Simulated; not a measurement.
# MnPdSb, PBE: a self-consistent calculation at fixed positions

Program: an electronic-structure code (development build), plane waves with its own PAW datasets. The cell is disordered. It was generated, and needn't be a real material.

## Input

Lengths are in Å, energies in eV and positions fractional. Keys for the starting density, mixing and convergence are left out.

```yaml
crystal:
  lattice:
    - [3.558523, 0.818374, -0.091153]
    - [0.454096, 4.195615, 0.287665]
    - [-0.521291, 0.287055, 4.176316]
  atoms:
    - { symbol: Mn, position: [0.313283, 0.75909, 0.359756] }
    - { symbol: Pd, position: [0.609643, 0.211257, 0.091919] }
    - { symbol: Sb, position: [0.906001, 0.663423, 0.82408] }
kpoints:
  mp_grid: { grid: [5, 5, 5], shift: [0.0, 0.0, 0.5] }
magnetization:
  spin_polarized: false
scf:
  occupations: { method: fermi_dirac }
  lower_state_search: "off"
hamiltonian:
  pseudopotentials: { kind: paw }
  xc: pbe
basis:
  ecutwfc: 420
```

## Result

- Free energy: -17354.6015 eV per cell, -5784.8672 eV per atom (its zero depends on the PAW datasets)
- Energy extrapolated to zero smearing: -17354.4890 eV per cell
- Valence electrons: 48
- k-points at the start of the run: 63
- Spin: not polarised

Electrons near each atom are the smooth valence density's integral over a sphere (radii in Å: Mn 1.40, Pd 1.40, Sb 1.40). The spheres may overlap, only waves up to 11 Å⁻¹ are summed, and the values aren't ionic charges.

| Atom | Electrons |
|---|---|
| Mn 1 | 14.35 |
| Pd 2 | 17.36 |
| Sb 3 | 13.23 |

Long-wave Fourier components of the smooth valence density, as its integral over the cell times exp(-iG·r), in electrons:

| h k l | d, Å | Re | Im |
|---|---|---|---|
| 0 0 1 | 4.119 | 9.02 | -7.26 |
| 0 1 0 | 3.939 | -1.52 | 7.63 |
| 1 0 0 | 3.397 | -6.04 | 3.24 |
| 1 1 0 | 3.173 | 6.51 | 10.2 |
| 0 1 1 | 3.133 | -5.23 | -19.3 |
| 1 0 -1 | 2.889 | 5.96 | -0.04 |
| 0 1 -1 | 2.627 | 4.12 | -6.04 |
| 1 1 -1 | 2.548 | -3.70 | 26.6 |
| 1 1 1 | 2.480 | -5.73 | -3.27 |
| 1 0 1 | 2.416 | -7.87 | 24.0 |
| 1 -1 0 | 2.220 | -14.4 | -8.91 |
| 1 -1 -1 | 2.159 | -5.68 | -18.5 |
| 0 0 2 | 2.059 | -1.96 | 5.31 |
| 1 2 0 | 2.037 | 11.8 | -0.75 |

This state isn't known to be the ground state.
